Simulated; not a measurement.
# Br6C2H2, PBE: a self-consistent calculation at fixed positions

Program: an electronic-structure code (development build), plane waves with its own PAW datasets. The cell is strained, with displaced atoms. It was generated, and needn't be a real material.

## Input

Lengths are in Å, energies in eV and positions fractional. Keys for the starting density, mixing and convergence are left out.

```yaml
crystal:
  lattice:
    - [3.192624, 5.580915, -0.084016]
    - [-3.12403, 5.541312, -0.064963]
    - [-0.021952, -0.099101, 7.613943]
  atoms:
    - { symbol: Br, position: [0.700229, 0.922572, 0.002156] }
    - { symbol: Br, position: [0.074584, 0.641286, 0.513007] }
    - { symbol: Br, position: [0.363468, 0.698056, 0.990136] }
    - { symbol: Br, position: [0.305194, 0.067364, 0.504268] }
    - { symbol: Br, position: [0.966311, 0.348903, 0.012] }
    - { symbol: Br, position: [0.628299, 0.31486, 0.509687] }
    - { symbol: C, position: [0.67352, 0.654511, 0.075113] }
    - { symbol: C, position: [0.337372, 0.334717, 0.590002] }
    - { symbol: H, position: [0.654077, 0.66111, 0.234838] }
    - { symbol: H, position: [0.333009, 0.340776, 0.727113] }
kpoints:
  mp_grid: { grid: [3, 4, 3], shift: [0.5, 0.0, 0.5] }
magnetization:
  spin_polarized: false
scf:
  occupations: { method: fermi_dirac }
  lower_state_search: "off"
hamiltonian:
  pseudopotentials: { kind: paw }
  xc: pbe
basis:
  ecutwfc: 420
```

## Result

- Free energy: -17231.7580 eV per cell, -1723.1758 eV per atom (its zero depends on the PAW datasets)
- Energy extrapolated to zero smearing: -17231.7580 eV per cell
- Valence electrons: 52
- k-points at the start of the run: 19
- Spin: not polarised

Electrons near each atom are the smooth valence density's integral over a sphere (radii in Å: Br 1.40, C 1.06, H 0.66). The spheres may overlap, only waves up to 11 Å⁻¹ are summed, and the values aren't ionic charges.

| Atom | Electrons |
|---|---|
| Br 1 | 6.22 |
| Br 2 | 6.22 |
| Br 3 | 6.14 |
| Br 4 | 6.19 |
| Br 5 | 6.14 |
| Br 6 | 6.19 |
| C 7 | 3.93 |
| C 8 | 4.16 |
| H 9 | 0.72 |
| H 10 | 0.93 |

Long-wave Fourier components of the smooth valence density, as its integral over the cell times exp(-iG·r), in electrons:

| h k l | d, Å | Re | Im |
|---|---|---|---|
| 0 0 1 | 7.612 | 0.11 | 1.16 |
| 1 1 0 | 5.559 | -4.68 | 0.05 |
| 1 0 0 | 5.521 | -4.77 | -1.36 |
| 0 1 0 | 5.463 | -5.12 | 0.15 |
| 1 1 -1 | 4.547 | 3.41 | -10.8 |
| 1 0 -1 | 4.508 | -3.38 | 10.3 |
| 0 1 -1 | 4.455 | -2.94 | 10.1 |
| 1 1 1 | 4.434 | -5.41 | -9.83 |
| 1 0 1 | 4.431 | 5.01 | 9.01 |
| 0 1 1 | 4.421 | 3.41 | 9.56 |
| 0 0 2 | 3.806 | 24.7 | -6.82 |
| 2 1 0 | 3.214 | -2.39 | -0.21 |
| 1 1 -2 | 3.180 | -1.65 | -2.64 |
| 1 2 0 | 3.179 | -3.59 | 0.08 |

This state isn't known to be the ground state.
